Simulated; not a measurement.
# Au3Y, a composed functional: a self-consistent calculation at fixed positions

Program: an electronic-structure code (development build), plane waves with its own PAW datasets. The cell is a known structure type with other elements put in, then strained and with its atoms displaced. It was generated, and needn't be a real material.

## Input

Lengths are in Å, energies in eV and positions fractional. Keys for the starting density, mixing and convergence are left out.

```yaml
crystal:
  lattice:
    - [4.247805, 0.095211, -0.070791]
    - [0.095211, 4.213025, -0.072088]
    - [-0.070791, -0.072088, 4.306684]
  atoms:
    - { symbol: Au, position: [0.057633, 0.456094, 0.507362] }
    - { symbol: Au, position: [0.486799, 0.999575, 0.493646] }
    - { symbol: Au, position: [0.550338, 0.534016, 0.964126] }
    - { symbol: "Y", position: [0.97594, 0.950897, 0.018351] }
kpoints:
  mp_grid: { grid: [4, 4, 4], shift: [0.0, 0.5, 0.0] }
magnetization:
  spin_polarized: false
scf:
  occupations: { method: methfessel_paxton, width: 0.0782 }
  lower_state_search: "off"
hamiltonian:
  pseudopotentials: { kind: paw }
  xc: { exchange: { b88: 0.76, rpbe: 0.24 }, correlation: pbesol }
basis:
  ecutwfc: 420
```

## Result

- Free energy: -43468.9266 eV per cell, -10867.2317 eV per atom (its zero depends on the PAW datasets)
- Energy extrapolated to zero smearing: -43468.9268 eV per cell
- Valence electrons: 68
- k-points at the start of the run: 32
- Spin: not polarised

Electrons near each atom are the smooth valence density's integral over a sphere (radii in Å: Au 1.40, Y 1.40). The spheres may overlap, only waves up to 11 Å⁻¹ are summed, and the values aren't ionic charges.

| Atom | Electrons |
|---|---|
| Au 1 | 17.97 |
| Au 2 | 17.97 |
| Au 3 | 17.99 |
| Y 4 | 9.02 |

Long-wave Fourier components of the smooth valence density, as its integral over the cell times exp(-iG·r), in electrons:

| h k l | d, Å | Re | Im |
|---|---|---|---|
| 0 0 1 | 4.303 | -7.99 | 2.53 |
| 1 0 0 | 4.243 | -7.83 | -0.71 |
| 0 1 0 | 4.208 | -7.01 | 1.37 |
| 1 0 -1 | 3.071 | -4.48 | 11.8 |
| 0 1 -1 | 3.059 | -6.50 | 11.5 |
| 1 1 0 | 3.056 | -8.70 | -3.72 |
| 1 0 1 | 2.974 | -5.54 | 7.34 |
| 0 1 1 | 2.961 | -6.82 | 3.06 |
| 1 -1 0 | 2.924 | -4.21 | 3.92 |
| 1 1 -1 | 2.549 | 30.6 | -4.41 |
| 1 1 1 | 2.438 | 31.3 | -1.56 |
| 1 -1 1 | 2.419 | 29.5 | -4.69 |
| 1 -1 -1 | 2.418 | 29.8 | -7.95 |
| 0 0 2 | 2.152 | 26.1 | 2.59 |

This state isn't known to be the ground state.
